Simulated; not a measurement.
# SeClH, a composed functional: a self-consistent calculation at fixed positions

Program: an electronic-structure code (development build), plane waves with its own PAW datasets. The system is an isolated atom, molecule or cluster in a periodic box.

## Input

Lengths are in Å, energies in eV and positions fractional. Keys for the starting density, mixing and convergence are left out.

```yaml
crystal:
  lattice:
    - [10.31959, 0.0, 0.0]
    - [0.0, 8.725146, 0.0]
    - [0.0, 0.0, 9.802052]
  atoms:
    - { symbol: Se, position: [0.513275617, 0.437386399, 0.596574288], spin: 0.5 }
    - { symbol: Cl, position: [0.39718365, 0.441614717, 0.403425712], spin: 0.5 }
    - { symbol: H, position: [0.60281635, 0.562613601, 0.564593491] }
kpoints:
  mp_grid: { grid: [1, 1, 1], shift: [0.0, 0.0, 0.0] }
magnetization:
  spin_polarized: true
scf:
  occupations: { method: fermi_dirac }
hamiltonian:
  pseudopotentials: { kind: paw }
  xc: { exchange: { b88: 0.28, rpw86: 0.72 }, correlation: pbesol }
basis:
  ecutwfc: 420
total_charge: -1
```

## Result

- Free energy: -6615.8278 eV per cell, -2205.2759 eV per atom (its zero depends on the PAW datasets)
- Energy extrapolated to zero smearing: -6615.8102 eV per cell
- Valence electrons: 25
- k-points at the start of the run: 1
- Spin: collinear
- Total spin moment of the cell: about 1.0 μB

Electrons near each atom are the smooth valence density's integral over a sphere (radii in Å: Se 1.40, Cl 1.28, H 0.66). The spheres may overlap, only waves up to 11 Å⁻¹ are summed, and the values aren't ionic charges. The spin moments are the program's own, from other spheres that don't overlap.

| Atom | Electrons | Spin moment, μB |
|---|---|---|
| Se 1 | 15.18 | 0.05 |
| Cl 2 | 6.25 | 0.20 |
| H 3 | 0.72 | 0.00 |

Long-wave Fourier components of the smooth valence density, as its integral over the cell times exp(-iG·r), in electrons:

| h k l | d, Å | Re | Im |
|---|---|---|---|
| 1 0 0 | 10.320 | -21.9 | -2.22 |
| 0 0 1 | 9.802 | -19.2 | 5.43 |
| 0 1 0 | 8.725 | -21.5 | -8.00 |
| 1 0 1 | 7.107 | 13.7 | -4.27 |
| 1 0 -1 | 7.107 | 20.3 | 7.55 |
| 1 1 0 | 6.663 | 18.0 | 9.08 |
| 1 -1 0 | 6.663 | 20.0 | -5.26 |
| 0 1 1 | 6.517 | 18.4 | 1.37 |
| 0 1 -1 | 6.517 | 14.9 | 11.0 |
| 1 1 1 | 5.510 | -13.2 | -0.74 |
| 1 1 -1 | 5.510 | -14.8 | -13.2 |
| 1 -1 1 | 5.510 | -10.8 | 8.43 |
| 1 -1 -1 | 5.510 | -20.3 | -0.07 |
| 2 0 0 | 5.160 | 15.4 | 2.27 |

This state isn't known to be the ground state.
